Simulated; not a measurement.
# Ho2Ni4, a composed functional: a self-consistent calculation at fixed positions

Program: an electronic-structure code (development build), plane waves with its own PAW datasets. The cell matches entry 1538295 of the Crystallography Open Database, at 0.995 times its volume per atom.

## Input

Lengths are in Å, energies in eV and positions fractional. Keys for the starting density, mixing and convergence are left out.

```yaml
crystal:
  lattice:
    - [0.0, 3.56049042, 3.56049042]
    - [3.56049042, 0.0, 3.56049042]
    - [3.56049042, 3.56049042, 0.0]
  atoms:
    - { symbol: Ho, position: [0.0, 0.0, 0.0], spin: 4.0 }
    - { symbol: Ho, position: [0.25, 0.25, 0.25], spin: 4.0 }
    - { symbol: Ni, position: [0.625, 0.625, 0.625], spin: 2.0 }
    - { symbol: Ni, position: [0.125, 0.625, 0.625], spin: 2.0 }
    - { symbol: Ni, position: [0.625, 0.625, 0.125], spin: 2.0 }
    - { symbol: Ni, position: [0.625, 0.125, 0.625], spin: 2.0 }
kpoints:
  mp_grid: { grid: [3, 3, 3], shift: [0, 0, 0] }
magnetization:
  spin_polarized: true
scf:
  occupations: { method: fermi_dirac }
hamiltonian:
  pseudopotentials: { kind: paw }
  xc:
    exchange: hjs_pbesol
    correlation: pbesol
    exx: { coeff: 0.173, omega: 0.201 }
basis:
  ecutwfc: 420
```

## Result

The hybrid ran on the mesh above. Its free energy and density were then corrected to a 5×5×5 mesh, by adding the change that a PBEsol run showed between the two meshes.

- Free energy: -45700.5851 eV per cell, -7616.7642 eV per atom (its zero depends on the PAW datasets)
- Valence electrons: 114
- Spin: collinear
- Total spin moment of the cell: about 8.4 μB

Electrons near each atom are the smooth valence density's integral over a sphere (radii in Å: Ho 1.40, Ni 1.38). The spheres may overlap, only waves up to 11 Å⁻¹ are summed, and the values aren't ionic charges. The spin moments are the program's own, from other spheres that don't overlap.

| Atom | Electrons | Spin moment, μB |
|---|---|---|
| Ho 1 | 18.91 | 4.04 |
| Ho 2 | 18.91 | 4.04 |
| Ni 3 | 17.87 | -0.02 |
| Ni 4 | 17.87 | -0.04 |
| Ni 5 | 17.87 | -0.04 |
| Ni 6 | 17.87 | -0.04 |

Long-wave Fourier components of the smooth valence density, as its integral over the cell times exp(-iG·r), in electrons:

| h k l | d, Å | Re | Im |
|---|---|---|---|
| 0 0 1 | 4.111 | -5.80 | 5.80 |
| 0 1 0 | 4.111 | -5.80 | 5.80 |
| 1 0 0 | 4.111 | -5.80 | 5.80 |
| 1 1 1 | 4.111 | -5.80 | -5.80 |
| 0 1 -1 | 2.518 | 23.3 | 0.00 |
| 1 0 -1 | 2.518 | 23.3 | 0.00 |
| 1 1 2 | 2.518 | 23.3 | 0.00 |
| 1 2 1 | 2.518 | 23.3 | 0.00 |
| 1 -1 0 | 2.518 | 23.3 | 0.00 |
| 2 1 1 | 2.518 | 23.3 | 0.00 |
| 0 1 2 | 2.147 | 25.7 | 25.7 |
| 0 2 1 | 2.147 | 25.7 | 25.7 |
| 1 0 2 | 2.147 | 25.7 | 25.7 |
| 1 1 -1 | 2.147 | 25.7 | -25.7 |

This state isn't known to be the ground state. An open f shell has many self-consistent states, and a run often ends in a higher one.
